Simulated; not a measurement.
# TlS2Hf, PBE: a self-consistent calculation at fixed positions

Program: an electronic-structure code (development build), plane waves with its own PAW datasets. The cell is a known structure type with other elements put in, then strained and with its atoms displaced. It was generated, and needn't be a real material.

## Input

Lengths are in Å, energies in eV and positions fractional. Keys for the starting density, mixing and convergence are left out.

```yaml
crystal:
  lattice:
    - [3.653914, 0.004115, -0.012525]
    - [-1.823393, 3.166315, 0.020687]
    - [-1.851636, 1.088461, 7.575936]
  atoms:
    - { symbol: Tl, position: [0.187307, 0.832019, 0.504574] }
    - { symbol: S, position: [0.43457, 0.636132, 0.170845] }
    - { symbol: Hf, position: [0.015767, 0.001082, 0.012858] }
    - { symbol: S, position: [0.590278, 0.385196, 0.854363] }
kpoints:
  mp_grid: { grid: [6, 6, 3], shift: [0.0, 0.5, 0.5] }
magnetization:
  spin_polarized: false
scf:
  occupations: { method: gaussian, width: 0.0477 }
  lower_state_search: "off"
hamiltonian:
  pseudopotentials: { kind: paw }
  xc: pbe
basis:
  ecutwfc: 420
```

## Result

- Free energy: -28973.0545 eV per cell, -7243.2636 eV per atom (its zero depends on the PAW datasets)
- Energy extrapolated to zero smearing: -28973.0530 eV per cell
- Valence electrons: 51
- k-points at the start of the run: 54
- Spin: not polarised

Electrons near each atom are the smooth valence density's integral over a sphere (radii in Å: Tl 1.40, S 1.32, Hf 1.40). The spheres may overlap, only waves up to 11 Å⁻¹ are summed, and the values aren't ionic charges.

| Atom | Electrons |
|---|---|
| Tl 1 | 11.18 |
| S 2 | 5.66 |
| Hf 3 | 24.41 |
| S 4 | 5.66 |

Long-wave Fourier components of the smooth valence density, as its integral over the cell times exp(-iG·r), in electrons:

| h k l | d, Å | Re | Im |
|---|---|---|---|
| 0 0 1 | 7.564 | 18.2 | -2.06 |
| 0 0 2 | 3.782 | 25.2 | -3.21 |
| 1 0 0 | 3.137 | 15.5 | -8.03 |
| 1 -1 -1 | 3.136 | 18.4 | 5.33 |
| 0 1 0 | 3.134 | 17.4 | 6.41 |
| 0 1 1 | 3.059 | 15.0 | -7.72 |
| 1 0 -1 | 3.053 | 14.2 | 6.08 |
| 1 -1 0 | 3.038 | 14.7 | -7.14 |
| 1 -1 -2 | 2.775 | 8.31 | -4.74 |
| 1 0 1 | 2.765 | 9.91 | 3.56 |
| 0 1 -1 | 2.756 | 8.92 | -4.37 |
| 0 1 2 | 2.609 | 22.4 | 1.43 |
| 1 0 -2 | 2.600 | 21.3 | -4.01 |
| 1 -1 1 | 2.582 | 22.8 | 1.42 |

This state isn't known to be the ground state.
